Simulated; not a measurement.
# Co2Mn2O8, PBE +U: a self-consistent calculation at fixed positions

Program: an electronic-structure code (development build), plane waves with its own PAW datasets. The cell is a known structure type with other elements put in, at an estimated volume. It was generated, and needn't be a real material.

## Input

Lengths are in Å, energies in eV and positions fractional. Keys for the starting density, mixing and convergence are left out.

```yaml
crystal:
  lattice:
    - [4.91757788, 0.0, 0.0]
    - [0.0, 5.52340919, 0.0]
    - [-0.00478774, 0.0, 4.56787064]
  atoms:
    - { symbol: Co, position: [0.25, 0.6687, 0.5] }
    - { symbol: Co, position: [0.75, 0.3313, 0.5] }
    - { symbol: Mn, position: [0.25, 0.1824, 0.0] }
    - { symbol: Mn, position: [0.75, 0.8176, 0.0] }
    - { symbol: O, position: [0.919, 0.116, 0.767] }
    - { symbol: O, position: [0.581, 0.116, 0.233] }
    - { symbol: O, position: [0.081, 0.884, 0.233] }
    - { symbol: O, position: [0.419, 0.884, 0.767] }
    - { symbol: O, position: [0.418, 0.384, 0.738] }
    - { symbol: O, position: [0.082, 0.384, 0.262] }
    - { symbol: O, position: [0.582, 0.616, 0.262] }
    - { symbol: O, position: [0.918, 0.616, 0.738] }
kpoints:
  mp_grid: { grid: [4, 3, 4], shift: [0.0, 0.5, 0.5] }
magnetization:
  spin_polarized: true
scf:
  occupations: { method: fermi_dirac }
hamiltonian:
  pseudopotentials: { kind: paw }
  xc: pbe
  hubbard:
    projectors: all-electron-ortho-atomic
    sites:
      - { species: Co, l: d, u_eff: 3.92 }
      - { species: Mn, l: d, u_eff: 3.2 }
basis:
  ecutwfc: 420
```

## Result

- Free energy: -22573.7945 eV per cell, -1881.1495 eV per atom (its zero depends on the PAW datasets)
- Energy extrapolated to zero smearing: -22573.6991 eV per cell
- Valence electrons: 112
- k-points at the start of the run: 16
- Spin: collinear
- Total spin moment of the cell: about 8.0 μB

Electrons near each atom are the smooth valence density's integral over a sphere (radii in Å: Co 1.39, Mn 1.40, O 0.95). The spheres may overlap, only waves up to 11 Å⁻¹ are summed, and the values aren't ionic charges. The spin moments are the program's own, from other spheres that don't overlap.

| Atom | Electrons | Spin moment, μB |
|---|---|---|
| Co 1 | 17.07 | 1.91 |
| Co 2 | 17.07 | 1.91 |
| Mn 3 | 15.21 | 2.78 |
| Mn 4 | 15.21 | 2.78 |
| O 5 | 5.57 | -0.34 |
| O 6 | 5.57 | -0.34 |
| O 7 | 5.57 | -0.34 |
| O 8 | 5.57 | -0.34 |
| O 9 | 5.61 | -0.30 |
| O 10 | 5.61 | -0.30 |
| O 11 | 5.61 | -0.30 |
| O 12 | 5.61 | -0.30 |

Long-wave Fourier components of the smooth valence density, as its integral over the cell times exp(-iG·r), in electrons:

| h k l | d, Å | Re | Im |
|---|---|---|---|
| 0 1 0 | 5.523 | -4.06 | 0.00 |
| 0 0 1 | 4.568 | -3.72 | 0.00 |
| 1 1 0 | 3.673 | 2.87 | 0.00 |
| 1 -1 0 | 3.673 | -2.87 | 0.00 |
| 0 1 1 | 3.520 | 24.6 | 0.00 |
| 0 1 -1 | 3.520 | 24.6 | 0.00 |
| 1 1 -1 | 2.863 | -37.9 | 0.00 |
| 1 -1 -1 | 2.863 | 37.9 | 0.00 |
| 1 1 1 | 2.861 | -37.9 | 0.00 |
| 1 -1 1 | 2.861 | 37.9 | 0.00 |
| 0 2 0 | 2.762 | -21.4 | 0.00 |
| 2 0 0 | 2.459 | -24.2 | 0.00 |
| 1 2 0 | 2.408 | -17.4 | 0.00 |
| 1 -2 0 | 2.408 | 17.4 | 0.00 |

This state isn't known to be the ground state.
